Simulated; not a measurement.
# ReF6Rb2, a composed functional: a self-consistent calculation at fixed positions

Program: an electronic-structure code (development build), plane waves with its own PAW datasets. The cell matches entry 2242481 of the Crystallography Open Database, at 1.022 times its volume per atom.

## Input

Lengths are in Å, energies in eV and positions fractional. Keys for the starting density, mixing and convergence are left out.

```yaml
crystal:
  lattice:
    - [3.018543, 5.228266, 0.0]
    - [-3.018543, 5.228266, 0.0]
    - [0.0, 0.0, 4.752722]
  atoms:
    - { symbol: Re, position: [0.0, 0.0, 0.0] }
    - { symbol: F, position: [0.3151, 0.8425, 0.2231] }
    - { symbol: F, position: [0.8424, 0.3151, 0.2231] }
    - { symbol: F, position: [0.8425, 0.8424, 0.2231] }
    - { symbol: F, position: [0.1576, 0.1575, 0.7769] }
    - { symbol: F, position: [0.1575, 0.6849, 0.7769] }
    - { symbol: F, position: [0.6849, 0.1576, 0.7769] }
    - { symbol: Rb, position: [0.3333, 0.3334, 0.2971] }
    - { symbol: Rb, position: [0.6667, 0.6666, 0.7029] }
kpoints:
  mp_grid: { grid: [4, 4, 4], shift: [0.0, 0.0, 0.5] }
magnetization:
  spin_polarized: false
scf:
  occupations: { method: fermi_dirac }
  lower_state_search: "off"
hamiltonian:
  pseudopotentials: { kind: paw }
  xc: { exchange: r2scan, correlation: pbe }
basis:
  ecutwfc: 500
```

## Result

- Free energy: -22298.6020 eV per cell, -2477.6224 eV per atom (its zero depends on the PAW datasets)
- Energy extrapolated to zero smearing: -22298.4003 eV per cell
- Valence electrons: 75
- k-points at the start of the run: 20
- Spin: not polarised

Electrons near each atom are the smooth valence density's integral over a sphere (radii in Å: Re 1.40, F 0.96, Rb 1.40). The spheres may overlap, only waves up to 11 Å⁻¹ are summed, and the values aren't ionic charges.

| Atom | Electrons |
|---|---|
| Re 1 | 14.13 |
| F 2 | 6.77 |
| F 3 | 6.77 |
| F 4 | 6.77 |
| F 5 | 6.77 |
| F 6 | 6.77 |
| F 7 | 6.77 |
| Rb 8 | 7.46 |
| Rb 9 | 7.46 |

Long-wave Fourier components of the smooth valence density, as its integral over the cell times exp(-iG·r), in electrons:

| h k l | d, Å | Re | Im |
|---|---|---|---|
| 0 1 0 | 5.228 | 14.3 | 0.00 |
| 1 0 0 | 5.228 | 14.3 | 0.00 |
| 1 1 0 | 5.228 | 14.3 | 0.00 |
| 0 0 1 | 4.753 | 14.0 | 0.00 |
| 0 1 1 | 3.517 | 12.6 | 0.00 |
| 0 1 -1 | 3.517 | 11.5 | 0.00 |
| 1 0 1 | 3.517 | 12.6 | 0.00 |
| 1 0 -1 | 3.517 | 11.5 | 0.00 |
| 1 1 1 | 3.517 | 11.5 | 0.00 |
| 1 1 -1 | 3.517 | 12.6 | 0.00 |
| 1 2 0 | 3.018 | 5.80 | -0.01 |
| 1 -1 0 | 3.018 | 5.80 | -0.01 |
| 2 1 0 | 3.018 | 5.80 | 0.01 |
| 0 2 0 | 2.614 | -11.5 | 0.00 |

This state isn't known to be the ground state.
